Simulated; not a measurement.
# Pb8Pd4, PBE: a self-consistent calculation at fixed positions

Program: an electronic-structure code (development build), plane waves with its own PAW datasets. The cell is strained, with displaced atoms. It was generated, and needn't be a real material.

## Input

Lengths are in Å, energies in eV and positions fractional. Keys for the starting density, mixing and convergence are left out.

```yaml
crystal:
  lattice:
    - [-6.804316, 0.1016, 5.943707]
    - [3.371183, -3.409744, 2.875835]
    - [3.322358, 3.413695, 2.937803]
  atoms:
    - { symbol: Pb, position: [0.442363, 0.903078, 0.236045] }
    - { symbol: Pb, position: [0.931964, 0.418113, 0.699273] }
    - { symbol: Pb, position: [0.351615, 0.508578, 0.85173] }
    - { symbol: Pb, position: [0.837819, 9.1e-05, 0.315702] }
    - { symbol: Pb, position: [0.071342, 0.584456, 0.266631] }
    - { symbol: Pb, position: [0.587229, 0.103, 0.743168] }
    - { symbol: Pb, position: [0.160544, 0.932007, 0.685291] }
    - { symbol: Pb, position: [0.668169, 0.489813, 0.173383] }
    - { symbol: Pd, position: [0.141277, 0.113269, 0.128842] }
    - { symbol: Pd, position: [0.630197, 0.656537, 0.606612] }
    - { symbol: Pd, position: [0.403231, 0.317209, 0.377517] }
    - { symbol: Pd, position: [0.885435, 0.860855, 0.885899] }
kpoints:
  mp_grid: { grid: [2, 4, 4], shift: [0.5, 0.0, 0.0] }
magnetization:
  spin_polarized: false
scf:
  occupations: { method: fermi_dirac }
  lower_state_search: "off"
hamiltonian:
  pseudopotentials: { kind: paw }
  xc: pbe
basis:
  ecutwfc: 420
```

## Result

- Free energy: -123143.5496 eV per cell, -10261.9625 eV per atom (its zero depends on the PAW datasets)
- Energy extrapolated to zero smearing: -123143.4735 eV per cell
- Valence electrons: 184
- k-points at the start of the run: 16
- Spin: not polarised

Electrons near each atom are the smooth valence density's integral over a sphere (radii in Å: Pb 1.40, Pd 1.40). The spheres may overlap, only waves up to 11 Å⁻¹ are summed, and the values aren't ionic charges.

| Atom | Electrons |
|---|---|
| Pb 1 | 12.10 |
| Pb 2 | 12.09 |
| Pb 3 | 12.06 |
| Pb 4 | 12.09 |
| Pb 5 | 12.11 |
| Pb 6 | 12.11 |
| Pb 7 | 12.07 |
| Pb 8 | 12.11 |
| Pd 9 | 17.25 |
| Pd 10 | 17.35 |
| Pd 11 | 17.38 |
| Pd 12 | 17.33 |

Long-wave Fourier components of the smooth valence density, as the integral over the cell of the density times exp(-iG·r), in electrons:

| h k l | d, Å | Re | Im |
|---|---|---|---|
| 1 0 0 | 8.947 | -2.17 | 3.56 |
| 0 0 1 | 5.398 | -2.13 | -3.60 |
| 0 1 0 | 5.377 | 4.55 | 4.84 |
| 1 -1 0 | 4.832 | 32.9 | -10.8 |
| 1 0 -1 | 4.764 | 31.1 | -8.24 |
| 1 0 1 | 4.492 | 2.59 | -2.36 |
| 2 0 0 | 4.474 | 11.2 | -2.36 |
| 1 1 0 | 4.414 | -2.05 | 3.77 |
| 0 1 1 | 4.391 | -3.30 | -0.50 |
| 1 -1 -1 | 4.175 | 9.80 | 4.85 |
| 1 1 1 | 3.744 | 3.07 | 6.15 |
| 2 -1 0 | 3.626 | -8.71 | 1.25 |
| 2 0 -1 | 3.562 | -6.01 | 4.45 |
| 0 1 -1 | 3.411 | 23.5 | 4.05 |

This state isn't known to be the ground state.
